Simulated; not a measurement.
# Ga2Ni6La6, PBE: a self-consistent calculation at fixed positions

Program: an electronic-structure code (development build), plane waves with its own PAW datasets. The cell is a known structure type with other elements put in, then strained and with its atoms displaced. It was generated, and needn't be a real material.

## Input

Lengths are in Å, energies in eV and positions fractional. Keys for the starting density, mixing and convergence are left out.

```yaml
crystal:
  lattice:
    - [4.290359, 0.043349, -0.033433]
    - [2.091707, -5.394684, -0.07518]
    - [0.106141, -0.150466, -14.240323]
  atoms:
    - { symbol: Ga, position: [0.978896, 0.003546, 0.003587] }
    - { symbol: Ga, position: [0.025894, 0.98474, 0.506971] }
    - { symbol: Ni, position: [0.685236, 0.616444, 0.751072] }
    - { symbol: Ni, position: [0.305329, 0.389552, 0.246868] }
    - { symbol: La, position: [0.023524, 0.006787, 0.749547] }
    - { symbol: La, position: [0.00289, 0.001319, 0.252492] }
    - { symbol: Ni, position: [0.548157, 0.889942, 0.896907] }
    - { symbol: Ni, position: [0.431193, 0.155614, 0.417358] }
    - { symbol: Ni, position: [0.445101, 0.129805, 0.091767] }
    - { symbol: Ni, position: [0.58912, 0.848131, 0.581766] }
    - { symbol: La, position: [0.317922, 0.394201, 0.891257] }
    - { symbol: La, position: [0.727493, 0.554499, 0.398116] }
    - { symbol: La, position: [0.703219, 0.593672, 0.096774] }
    - { symbol: La, position: [0.275775, 0.422848, 0.589838] }
kpoints:
  mp_grid: { grid: [5, 4, 2], shift: [0.5, 0.0, 0.5] }
magnetization:
  spin_polarized: false
scf:
  occupations: { method: fermi_dirac }
  lower_state_search: "off"
hamiltonian:
  pseudopotentials: { kind: paw }
  xc: pbe
basis:
  ecutwfc: 420
```

## Result

- Free energy: -80110.1609 eV per cell, -5722.1544 eV per atom (its zero depends on the PAW datasets)
- Energy extrapolated to zero smearing: -80109.9428 eV per cell
- Valence electrons: 200
- k-points at the start of the run: 20
- Spin: not polarised

Electrons near each atom are the smooth valence density's integral over a sphere (radii in Å: Ga 1.40, Ni 1.38, La 1.40). The spheres may overlap, only waves up to 11 Å⁻¹ are summed, and the values aren't ionic charges.

| Atom | Electrons |
|---|---|
| Ga 1 | 12.01 |
| Ga 2 | 12.09 |
| Ni 3 | 17.43 |
| Ni 4 | 17.42 |
| La 5 | 8.22 |
| La 6 | 8.20 |
| Ni 7 | 17.52 |
| Ni 8 | 17.49 |
| Ni 9 | 17.50 |
| Ni 10 | 17.52 |
| La 11 | 8.24 |
| La 12 | 8.25 |
| La 13 | 8.21 |
| La 14 | 8.25 |

Long-wave Fourier components of the smooth valence density, as its integral over the cell times exp(-iG·r), in electrons:

| h k l | d, Å | Re | Im |
|---|---|---|---|
| 0 0 1 | 14.237 | -2.08 | 1.20 |
| 0 0 2 | 7.118 | 12.4 | -0.04 |
| 0 1 0 | 5.415 | 29.3 | -2.31 |
| 0 1 1 | 5.098 | -34.0 | 0.55 |
| 0 1 -1 | 5.025 | 42.8 | -4.94 |
| 0 0 3 | 4.745 | -11.7 | -0.43 |
| 0 1 2 | 4.355 | 46.0 | -1.44 |
| 0 1 -2 | 4.265 | 37.7 | -1.51 |
| 1 0 0 | 4.016 | -40.6 | -0.26 |
| 1 1 0 | 3.961 | -38.5 | 2.20 |
| 1 0 1 | 3.872 | -29.4 | -0.35 |
| 1 0 -1 | 3.858 | 24.7 | 3.03 |
| 1 1 1 | 3.838 | 31.3 | -0.12 |
| 1 1 -1 | 3.794 | -30.0 | 2.44 |

This state isn't known to be the ground state.
